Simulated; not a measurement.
# FeAl2, a composed functional: a self-consistent calculation at fixed positions

Program: an electronic-structure code (development build), plane waves with its own PAW datasets. The cell is a known structure type with other elements put in, at an estimated volume. It was generated, and needn't be a real material.

## Input

Lengths are in Å, energies in eV and positions fractional. Keys for the starting density, mixing and convergence are left out.

```yaml
crystal:
  lattice:
    - [0.0, 2.891808, 2.891808]
    - [2.891808, 0.0, 2.891808]
    - [2.891808, 2.891808, 0.0]
  atoms:
    - { symbol: Fe, position: [0.0, 0.0, 0.0], spin: 4.0 }
    - { symbol: Al, position: [0.25, 0.25, 0.25] }
    - { symbol: Al, position: [0.75, 0.75, 0.75] }
kpoints:
  mp_grid: { grid: [5, 5, 5], shift: [0, 0, 0] }
magnetization:
  spin_polarized: true
scf:
  occupations: { method: fermi_dirac, width: 0.1255 }
hamiltonian:
  pseudopotentials: { kind: paw }
  xc:
    exchange: pbe
    correlation: pbe
    exx: { coeff: 0.227, omega: 0.213 }
basis:
  ecutwfc: 420
```

## Result

- Free energy: -5554.4851 eV per cell, -1851.4950 eV per atom (its zero depends on the PAW datasets)
- Energy extrapolated to zero smearing: -5554.4498 eV per cell
- Valence electrons: 22
- k-points at the start of the run: 10
- Spin: collinear
- Total spin moment of the cell: about 1.9 μB

Electrons near each atom are the smooth valence density's integral over a sphere (radii in Å: Fe 1.40, Al 1.40). The spheres may overlap, only waves up to 11 Å⁻¹ are summed, and the values aren't ionic charges. The spin moments are the program's own, from other spheres that don't overlap.

| Atom | Electrons | Spin moment, μB |
|---|---|---|
| Fe 1 | 15.92 | 2.12 |
| Al 2 | 2.26 | -0.08 |
| Al 3 | 2.26 | -0.08 |

Long-wave Fourier components of the smooth valence density, as the integral over the cell of the density times exp(-iG·r), in electrons:

| h k l | d, Å | Re | Im |
|---|---|---|---|
| 0 0 1 | 3.339 | 12.1 | 0.00 |
| 0 1 0 | 3.339 | 12.1 | 0.00 |
| 1 0 0 | 3.339 | 12.1 | 0.00 |
| 1 1 1 | 3.339 | 12.1 | 0.00 |
| 0 1 1 | 2.892 | 10.4 | 0.00 |
| 1 0 1 | 2.892 | 10.4 | 0.00 |
| 1 1 0 | 2.892 | 10.4 | 0.00 |
| 0 1 -1 | 2.045 | 8.35 | 0.00 |
| 1 0 -1 | 2.045 | 8.35 | 0.00 |
| 1 1 2 | 2.045 | 8.35 | 0.00 |
| 1 2 1 | 2.045 | 8.35 | 0.00 |
| 1 -1 0 | 2.045 | 8.35 | 0.00 |
| 2 1 1 | 2.045 | 8.35 | 0.00 |
| 0 1 2 | 1.744 | 7.18 | 0.00 |

This state isn't known to be the ground state.
